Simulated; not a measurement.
# S4Br4Sb4, r2SCAN: a self-consistent calculation at fixed positions

Program: an electronic-structure code (development build), plane waves with its own PAW datasets. The cell is strained, with displaced atoms. It was generated, and needn't be a real material.

## Input

Lengths are in Å, energies in eV and positions fractional. Keys for the starting density, mixing and convergence are left out.

```yaml
crystal:
  lattice:
    - [8.03983, -0.108149, 0.078819]
    - [-0.127932, 9.323942, -0.205]
    - [0.037968, -0.083479, 3.871754]
  atoms:
    - { symbol: S, position: [0.815509, 0.076231, 0.246806] }
    - { symbol: S, position: [0.175606, 0.9117, 0.780435] }
    - { symbol: S, position: [0.316714, 0.427948, 0.216959] }
    - { symbol: S, position: [0.673006, 0.579155, 0.753339] }
    - { symbol: Br, position: [0.502224, 0.834596, 0.246927] }
    - { symbol: Br, position: [0.479625, 0.167269, 0.772947] }
    - { symbol: Br, position: [0.015883, 0.661034, 0.284115] }
    - { symbol: Br, position: [0.980853, 0.343196, 0.731946] }
    - { symbol: Sb, position: [0.120369, 0.142359, 0.245804] }
    - { symbol: Sb, position: [0.872166, 0.865856, 0.751885] }
    - { symbol: Sb, position: [0.612288, 0.336984, 0.256215] }
    - { symbol: Sb, position: [0.374252, 0.645366, 0.733756] }
kpoints:
  mp_grid: { grid: [3, 2, 5], shift: [0.5, 0.0, 0.5] }
magnetization:
  spin_polarized: false
scf:
  occupations: { method: fermi_dirac, width: 0.1001 }
  lower_state_search: "off"
hamiltonian:
  pseudopotentials: { kind: paw }
  xc: r2scan
basis:
  ecutwfc: 500
```

## Result

- Free energy: -40794.4762 eV per cell, -3399.5397 eV per atom (its zero depends on the PAW datasets)
- Energy extrapolated to zero smearing: -40794.4757 eV per cell
- Valence electrons: 112
- k-points at the start of the run: 16
- Spin: not polarised

Electrons near each atom are the smooth valence density's integral over a sphere (radii in Å: S 1.32, Br 1.40, Sb 1.40). The spheres may overlap, only waves up to 11 Å⁻¹ are summed, and the values aren't ionic charges.

| Atom | Electrons |
|---|---|
| S 1 | 5.29 |
| S 2 | 5.27 |
| S 3 | 5.27 |
| S 4 | 5.23 |
| Br 5 | 6.12 |
| Br 6 | 6.16 |
| Br 7 | 6.08 |
| Br 8 | 6.06 |
| Sb 9 | 12.82 |
| Sb 10 | 12.85 |
| Sb 11 | 12.85 |
| Sb 12 | 12.87 |

Long-wave Fourier components of the smooth valence density, as the integral over the cell of the density times exp(-iG·r), in electrons:

| h k l | d, Å | Re | Im |
|---|---|---|---|
| 0 1 0 | 9.315 | 1.40 | -0.63 |
| 1 0 0 | 8.037 | -0.67 | -0.98 |
| 1 -1 0 | 6.166 | 16.7 | 1.25 |
| 1 1 0 | 6.006 | 19.0 | 2.56 |
| 0 2 0 | 4.657 | -11.4 | -0.42 |
| 1 -2 0 | 4.077 | 21.6 | -0.50 |
| 2 0 0 | 4.018 | 8.89 | 0.64 |
| 1 2 0 | 3.984 | -14.6 | 0.21 |
| 0 0 1 | 3.869 | -0.18 | -0.04 |
| 2 -1 0 | 3.726 | 23.5 | 1.73 |
| 2 1 0 | 3.655 | -25.2 | -2.07 |
| 0 1 -1 | 3.628 | 27.2 | -0.46 |
| 0 1 1 | 3.519 | -23.0 | -2.07 |
| 1 0 1 | 3.511 | -1.26 | -0.40 |

This state isn't known to be the ground state.
